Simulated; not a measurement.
# Ti2O6Eu2, r2SCAN: a self-consistent calculation at fixed positions

Program: an electronic-structure code (development build), plane waves with its own PAW datasets. The cell is strained, with displaced atoms. It was generated, and needn't be a real material.

## Input

Lengths are in Å, energies in eV and positions fractional. Keys for the starting density, mixing and convergence are left out.

```yaml
crystal:
  lattice:
    - [3.879548, 0.007887, -3.905414]
    - [0.005344, 3.881538, -0.002542]
    - [3.900708, 0.002802, 3.926574]
  atoms:
    - { symbol: Ti, position: [0.000626, 0.469273, 0.509067], spin: 1.0 }
    - { symbol: Ti, position: [0.513586, 0.541881, 0.010409], spin: 1.0 }
    - { symbol: O, position: [0.265905, 0.535127, 0.258747] }
    - { symbol: O, position: [0.745422, 0.497531, 0.747664] }
    - { symbol: O, position: [0.24962, 0.478736, 0.738359] }
    - { symbol: O, position: [0.728383, 0.585453, 0.256435] }
    - { symbol: O, position: [0.014635, 0.957588, 0.486515] }
    - { symbol: O, position: [0.492049, 0.991925, 0.009182] }
    - { symbol: Eu, position: [0.00619, 0.004386, 0.000239], spin: 7.0 }
    - { symbol: Eu, position: [0.475365, 0.002707, 0.481055], spin: 7.0 }
kpoints:
  mp_grid: { grid: [3, 5, 3], shift: [0.0, 0.0, 0.5] }
magnetization:
  spin_polarized: true
scf:
  occupations: { method: fermi_dirac }
hamiltonian:
  pseudopotentials: { kind: paw }
  xc: r2scan
basis:
  ecutwfc: 500
```

## Result

- Free energy: -25998.3940 eV per cell, -2599.8394 eV per atom (its zero depends on the PAW datasets)
- Energy extrapolated to zero smearing: -25998.3179 eV per cell
- Valence electrons: 94
- k-points at the start of the run: 23
- Spin: collinear
- Total spin moment of the cell: about 13.9 μB

Electrons near each atom are the smooth valence density's integral over a sphere (radii in Å: Ti 1.40, O 0.95, Eu 1.40). The spheres may overlap, only waves up to 11 Å⁻¹ are summed, and the values aren't ionic charges. The spin moments are the program's own, from other spheres that don't overlap.

| Atom | Electrons | Spin moment, μB |
|---|---|---|
| Ti 1 | 12.05 | 0.11 |
| Ti 2 | 12.53 | 0.06 |
| O 3 | 5.79 | -0.03 |
| O 4 | 5.77 | -0.02 |
| O 5 | 5.78 | -0.02 |
| O 6 | 5.82 | -0.02 |
| O 7 | 5.79 | -0.03 |
| O 8 | 5.83 | -0.02 |
| Eu 9 | 14.77 | 6.70 |
| Eu 10 | 14.80 | 6.57 |

Long-wave Fourier components of the smooth valence density, as the integral over the cell of the density times exp(-iG·r), in electrons:

| h k l | d, Å | Re | Im |
|---|---|---|---|
| 0 0 1 | 5.535 | -0.95 | -2.55 |
| 1 0 0 | 5.505 | -1.31 | -2.73 |
| 1 0 -1 | 3.916 | -3.56 | -0.66 |
| 1 0 1 | 3.890 | -4.10 | 6.09 |
| 0 1 0 | 3.881 | -2.65 | 4.70 |
| 0 1 1 | 3.179 | 5.68 | -0.36 |
| 1 1 0 | 3.176 | -1.08 | -5.61 |
| 0 1 -1 | 3.176 | -3.32 | 4.74 |
| 1 -1 0 | 3.168 | 2.98 | 0.25 |
| 0 0 2 | 2.767 | 22.6 | 0.72 |
| 1 1 -1 | 2.759 | 22.3 | -1.99 |
| 1 -1 -1 | 2.755 | 21.9 | 3.91 |
| 2 0 0 | 2.752 | 22.4 | -0.10 |
| 1 1 1 | 2.752 | 22.2 | -1.87 |

This state isn't known to be the ground state.
